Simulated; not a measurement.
# F, PBE: a self-consistent calculation at fixed positions

Program: an electronic-structure code (development build), plane waves with its own PAW datasets. The system is an isolated atom, molecule or cluster in a periodic box.

## Input

Lengths are in Å, energies in eV and positions fractional. Keys for the starting density, mixing and convergence are left out.

```yaml
crystal:
  lattice:
    - [7.843553, 0.0, 0.0]
    - [0.0, 9.186534, 0.0]
    - [0.0, 0.0, 8.064187]
  atoms:
    - { symbol: F, position: [0.54505, 0.72973, 0.588454] }
kpoints:
  mp_grid: { grid: [1, 1, 1], shift: [0.0, 0.0, 0.0] }
magnetization:
  spin_polarized: false
scf:
  occupations: { method: fermi_dirac }
  lower_state_search: "off"
hamiltonian:
  pseudopotentials: { kind: paw }
  xc: pbe
basis:
  ecutwfc: 420
```

## Result

- Free energy: -804.0299 eV per cell, -804.0299 eV per atom (its zero depends on the PAW datasets)
- Energy extrapolated to zero smearing: -803.8947 eV per cell
- Valence electrons: 7
- k-points at the start of the run: 1
- Spin: not polarised

Electrons near each atom are the smooth valence density's integral over a sphere (radii in Å: F 0.96). The spheres may overlap, only waves up to 11 Å⁻¹ are summed, and the values aren't ionic charges.

| Atom | Electrons |
|---|---|
| F 1 | 6.24 |

Long-wave Fourier components of the smooth valence density, as its integral over the cell times exp(-iG·r), in electrons:

| h k l | d, Å | Re | Im |
|---|---|---|---|
| 0 1 0 | 9.187 | -0.86 | 6.72 |
| 0 0 1 | 8.064 | -5.70 | 3.54 |
| 1 0 0 | 7.844 | -6.42 | 1.87 |
| 0 1 1 | 6.060 | -2.70 | -5.91 |
| 0 1 -1 | 6.060 | 4.10 | -5.04 |
| 1 1 0 | 5.965 | -1.00 | -6.40 |
| 1 -1 0 | 5.965 | 2.58 | 5.94 |
| 1 0 1 | 5.623 | 4.29 | -4.78 |
| 1 0 -1 | 5.623 | 6.18 | 1.73 |
| 1 1 1 | 4.796 | 4.06 | 4.71 |
| 1 1 -1 | 4.796 | -2.42 | 5.73 |
| 1 -1 1 | 4.796 | -5.12 | -3.54 |
| 1 -1 -1 | 4.796 | 0.90 | -6.15 |
| 0 2 0 | 4.593 | -5.96 | -1.55 |

This state isn't known to be the ground state.
